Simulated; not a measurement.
# Ba2BiYO6, PBE: a self-consistent calculation at fixed positions

Program: an electronic-structure code (development build), plane waves with its own PAW datasets. The cell is strained, with displaced atoms. It was generated, and needn't be a real material.

## Input

Lengths are in Å, energies in eV and positions fractional. Keys for the starting density, mixing and convergence are left out.

```yaml
crystal:
  lattice:
    - [-0.170141, 4.314987, 4.18239]
    - [4.240889, -0.1727, 4.184949]
    - [4.085029, 4.161686, -0.01684]
  atoms:
    - { symbol: Ba, position: [0.244264, 0.249783, 0.255926] }
    - { symbol: Ba, position: [0.746188, 0.745924, 0.760348] }
    - { symbol: Bi, position: [0.997881, 0.001226, 0.990367] }
    - { symbol: "Y", position: [0.503768, 0.493678, 0.501838] }
    - { symbol: O, position: [0.736912, 0.251698, 0.253854] }
    - { symbol: O, position: [0.244912, 0.765822, 0.243814] }
    - { symbol: O, position: [0.245124, 0.757698, 0.756678] }
    - { symbol: O, position: [0.750942, 0.248782, 0.74915] }
    - { symbol: O, position: [0.242355, 0.241898, 0.756549] }
    - { symbol: O, position: [0.747527, 0.754123, 0.255096] }
kpoints:
  mp_grid: { grid: [4, 4, 4], shift: [0.0, 0.5, 0.5] }
magnetization:
  spin_polarized: false
scf:
  occupations: { method: fermi_dirac }
  lower_state_search: "off"
hamiltonian:
  pseudopotentials: { kind: paw }
  xc: pbe
basis:
  ecutwfc: 420
```

## Result

- Free energy: -31557.5259 eV per cell, -3155.7526 eV per atom (its zero depends on the PAW datasets)
- Energy extrapolated to zero smearing: -31557.5259 eV per cell
- Valence electrons: 82
- k-points at the start of the run: 32
- Spin: not polarised

Electrons near each atom are the smooth valence density's integral over a sphere (radii in Å: Ba 1.40, Bi 1.40, Y 1.40, O 0.95). The spheres may overlap, only waves up to 11 Å⁻¹ are summed, and the values aren't ionic charges.

| Atom | Electrons |
|---|---|
| Ba 1 | 7.36 |
| Ba 2 | 7.36 |
| Bi 3 | 13.24 |
| Y 4 | 9.43 |
| O 5 | 5.68 |
| O 6 | 5.65 |
| O 7 | 5.71 |
| O 8 | 5.69 |
| O 9 | 5.72 |
| O 10 | 5.70 |

Long-wave Fourier components of the smooth valence density, as the integral over the cell of the density times exp(-iG·r), in electrons:

| h k l | d, Å | Re | Im |
|---|---|---|---|
| 0 1 0 | 5.034 | 4.38 | -0.42 |
| 1 0 0 | 5.030 | 3.48 | 0.32 |
| 0 0 1 | 4.800 | 3.71 | 0.70 |
| 1 1 1 | 4.774 | 4.04 | 0.66 |
| 1 0 1 | 4.315 | 17.1 | 0.57 |
| 0 1 1 | 4.239 | 17.1 | 1.32 |
| 1 1 0 | 4.192 | 17.1 | -0.84 |
| 1 -1 0 | 3.146 | 11.8 | -1.25 |
| 0 1 -1 | 3.014 | 10.9 | 0.40 |
| 2 1 1 | 3.000 | 10.8 | 0.75 |
| 1 0 -1 | 2.986 | 10.7 | -1.40 |
| 1 2 1 | 2.975 | 10.7 | 0.35 |
| 1 1 2 | 2.915 | 10.2 | 0.53 |
| 1 -1 1 | 2.650 | 1.74 | 0.82 |

This state isn't known to be the ground state.
